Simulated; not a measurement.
# Ni3B, PBE: a self-consistent calculation at fixed positions

Program: an electronic-structure code (development build), plane waves with its own PAW datasets. The cell is a known structure type with other elements put in, at an estimated volume. It was generated, and needn't be a real material.

## Input

Lengths are in Å, energies in eV and positions fractional. Keys for the starting density, mixing and convergence are left out.

```yaml
crystal:
  lattice:
    - [3.3068, 0.0, 0.0]
    - [0.0, 3.3068, 0.0]
    - [0.0, 0.0, 3.3068]
  atoms:
    - { symbol: Ni, position: [0.0, 0.5, 0.5], spin: 1.31, spin_axis: [-0.72465, 0.62821, 0.28326] }
    - { symbol: Ni, position: [0.5, 0.0, 0.5], spin: 1.31, spin_axis: [0.64005, 0.7659, -0.06119] }
    - { symbol: Ni, position: [0.5, 0.5, 0.0], spin: 1.31, spin_axis: [0.72465, -0.62821, -0.28326] }
    - { symbol: B, position: [0.0, 0.0, 0.0] }
kpoints:
  mp_grid: { grid: [5, 5, 5], shift: [0.0, 0.0, 0.0] }
magnetization:
  noncollinear: true
  spin_orbit: false
scf:
  occupations: { method: fermi_dirac }
hamiltonian:
  pseudopotentials: { kind: paw }
  xc: pbe
basis:
  ecutwfc: 420
```

## Result

The moments were held by a constraint that the input above leaves out: spin_locking {"lock_directions": true}.

- Free energy: -17674.5649 eV per cell, -4418.6412 eV per atom (its zero depends on the PAW datasets)
- Energy extrapolated to zero smearing: -17674.4956 eV per cell
- Valence electrons: 57
- k-points at the start of the run: 27
- Spin: spinor wavefunctions, with every site's spin moment under 0.01 μB

Electrons near each atom are the smooth valence density's integral over a sphere (radii in Å: Ni 1.38, B 1.15). The spheres may overlap, only waves up to 11 Å⁻¹ are summed, and the values aren't ionic charges.

| Atom | Electrons |
|---|---|
| Ni 1 | 18.27 |
| Ni 2 | 18.27 |
| Ni 3 | 18.27 |
| B 4 | 2.82 |

Long-wave Fourier components of the smooth valence density, as the integral over the cell of the density times exp(-iG·r), in electrons:

| h k l | d, Å | Re | Im |
|---|---|---|---|
| 0 0 1 | 3.307 | -12.7 | 0.00 |
| 0 1 0 | 3.307 | -12.7 | 0.00 |
| 1 0 0 | 3.307 | -12.7 | 0.00 |
| 0 1 1 | 2.338 | -11.0 | 0.00 |
| 0 1 -1 | 2.338 | -11.0 | 0.00 |
| 1 0 1 | 2.338 | -11.0 | 0.00 |
| 1 0 -1 | 2.338 | -11.0 | 0.00 |
| 1 1 0 | 2.338 | -11.0 | 0.00 |
| 1 -1 0 | 2.338 | -11.0 | 0.00 |
| 1 1 1 | 1.909 | 30.4 | 0.00 |
| 1 1 -1 | 1.909 | 30.4 | 0.00 |
| 1 -1 1 | 1.909 | 30.4 | 0.00 |
| 1 -1 -1 | 1.909 | 30.4 | 0.00 |
| 0 0 2 | 1.653 | 26.3 | 0.00 |
